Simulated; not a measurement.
# EuAsS4Li2, PBE: a self-consistent calculation at fixed positions

Program: an electronic-structure code (development build), plane waves with its own PAW datasets. The cell is a known structure type with other elements put in, at an estimated volume. It was generated, and needn't be a real material.

## Input

Lengths are in Å, energies in eV and positions fractional. Keys for the starting density, mixing and convergence are left out.

```yaml
crystal:
  lattice:
    - [-3.3467287, 3.3467287, 3.93546253]
    - [3.3467287, -3.3467287, 3.93546253]
    - [3.3467287, 3.3467287, -3.93546253]
  atoms:
    - { symbol: Eu, position: [0.0, 0.0, 0.0] }
    - { symbol: As, position: [0.5, 0.5, 0.0] }
    - { symbol: S, position: [0.46722, 0.46722, 0.60724] }
    - { symbol: S, position: [0.53278, 0.14002, 0.0] }
    - { symbol: S, position: [0.85998, 0.85998, 0.39276] }
    - { symbol: S, position: [0.14002, 0.53278, 0.0] }
    - { symbol: Li, position: [0.75, 0.25, 0.5] }
    - { symbol: Li, position: [0.25, 0.75, 0.5] }
kpoints:
  mp_grid: { grid: [4, 4, 4], shift: [0.0, 0.0, 0.0] }
magnetization:
  spin_polarized: true
scf:
  occupations: { method: gaussian, width: 0.1535 }
hamiltonian:
  pseudopotentials: { kind: paw }
  xc: pbe
basis:
  ecutwfc: 420
```

## Result

- Free energy: -17648.2955 eV per cell, -2206.0369 eV per atom (its zero depends on the PAW datasets)
- Energy extrapolated to zero smearing: -17648.2709 eV per cell
- Valence electrons: 62
- k-points at the start of the run: 13
- Spin: collinear
- Total spin moment of the cell: about 6.7 μB

Electrons near each atom are the smooth valence density's integral over a sphere (radii in Å: Eu 1.40, As 1.40, S 1.32, Li 1.40). The spheres may overlap, only waves up to 11 Å⁻¹ are summed, and the values aren't ionic charges. The spin moments are the program's own, from other spheres that don't overlap.

| Atom | Electrons | Spin moment, μB |
|---|---|---|
| Eu 1 | 14.70 | 6.80 |
| As 2 | 14.32 | -0.02 |
| S 3 | 5.37 | -0.04 |
| S 4 | 5.37 | -0.04 |
| S 5 | 5.37 | -0.04 |
| S 6 | 5.37 | -0.04 |
| Li 7 | 2.72 | 0.00 |
| Li 8 | 2.72 | 0.00 |

Long-wave Fourier components of the smooth valence density, as its integral over the cell times exp(-iG·r), in electrons:

| h k l | d, Å | Re | Im |
|---|---|---|---|
| 0 1 0 | 5.099 | -2.35 | 0.00 |
| 0 1 -1 | 5.099 | -2.35 | 0.00 |
| 1 0 0 | 5.099 | -2.35 | 0.00 |
| 1 0 -1 | 5.099 | -2.35 | 0.00 |
| 1 -1 0 | 4.733 | 22.7 | 0.00 |
| 0 0 1 | 4.733 | 22.7 | 0.00 |
| 1 1 -1 | 3.936 | 11.9 | 0.00 |
| 1 -1 -1 | 3.347 | 15.2 | 0.00 |
| 1 -1 1 | 3.347 | 15.2 | 0.00 |
| 0 2 -1 | 3.026 | 23.0 | -8.54 |
| 1 1 0 | 3.026 | 23.0 | 8.54 |
| 1 1 -2 | 3.026 | 23.0 | 8.54 |
| 2 0 -1 | 3.026 | 23.0 | -8.54 |
| 1 -2 0 | 2.798 | 0.97 | -4.77 |

This state isn't known to be the ground state.
